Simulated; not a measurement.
# SiBaAs6, PBE: a self-consistent calculation at fixed positions

Program: an electronic-structure code (development build), plane waves with its own PAW datasets. The cell is a known structure type with other elements put in, then strained and with its atoms displaced. It was generated, and needn't be a real material.

## Input

Lengths are in Å, energies in eV and positions fractional. Keys for the starting density, mixing and convergence are left out.

```yaml
crystal:
  lattice:
    - [5.628608, -0.016797, 0.002125]
    - [-0.801934, 5.590241, 0.001634]
    - [-0.780528, -0.901777, 5.457798]
  atoms:
    - { symbol: Si, position: [0.011981, 0.999937, 0.999031] }
    - { symbol: Ba, position: [0.487673, 0.502825, 0.491499] }
    - { symbol: As, position: [0.749683, 0.756423, 0.085764] }
    - { symbol: As, position: [0.085228, 0.731415, 0.75255] }
    - { symbol: As, position: [0.743572, 0.120937, 0.726565] }
    - { symbol: As, position: [0.243991, 0.254477, 0.888933] }
    - { symbol: As, position: [0.260067, 0.917692, 0.25652] }
    - { symbol: As, position: [0.914905, 0.261697, 0.245855] }
kpoints:
  mp_grid: { grid: [4, 3, 4], shift: [0.0, 0.0, 0.5] }
magnetization:
  spin_polarized: false
scf:
  occupations: { method: fermi_dirac }
  lower_state_search: "off"
hamiltonian:
  pseudopotentials: { kind: paw }
  xc: pbe
basis:
  ecutwfc: 420
```

## Result

- Free energy: -35714.5492 eV per cell, -4464.3186 eV per atom (its zero depends on the PAW datasets)
- Energy extrapolated to zero smearing: -35714.4547 eV per cell
- Valence electrons: 104
- k-points at the start of the run: 24
- Spin: not polarised

Electrons near each atom are the smooth valence density's integral over a sphere (radii in Å: Si 1.40, Ba 1.40, As 1.40). The spheres may overlap, only waves up to 11 Å⁻¹ are summed, and the values aren't ionic charges.

| Atom | Electrons |
|---|---|
| Si 1 | 6.15 |
| Ba 2 | 7.47 |
| As 3 | 14.20 |
| As 4 | 14.21 |
| As 5 | 14.02 |
| As 6 | 14.24 |
| As 7 | 14.23 |
| As 8 | 14.17 |

Long-wave Fourier components of the smooth valence density, as its integral over the cell times exp(-iG·r), in electrons:

| h k l | d, Å | Re | Im |
|---|---|---|---|
| 0 1 0 | 5.513 | 14.3 | -2.47 |
| 1 0 0 | 5.495 | 17.4 | -0.76 |
| 0 0 1 | 5.458 | 15.1 | 1.20 |
| 1 -1 0 | 4.266 | 2.37 | 0.26 |
| 0 1 -1 | 4.240 | 2.03 | 4.36 |
| 1 0 -1 | 4.231 | 6.32 | -0.72 |
| 1 1 0 | 3.602 | 5.77 | -0.97 |
| 0 1 1 | 3.597 | 8.64 | -0.64 |
| 1 0 1 | 3.592 | 9.15 | 0.89 |
| 1 -1 1 | 3.361 | 16.8 | -1.16 |
| 1 -1 -1 | 3.361 | 15.2 | 0.71 |
| 1 1 -1 | 3.352 | 15.8 | -1.25 |
| 0 2 0 | 2.756 | -28.3 | -0.86 |
| 1 1 1 | 2.749 | -50.4 | -0.52 |

This state isn't known to be the ground state.
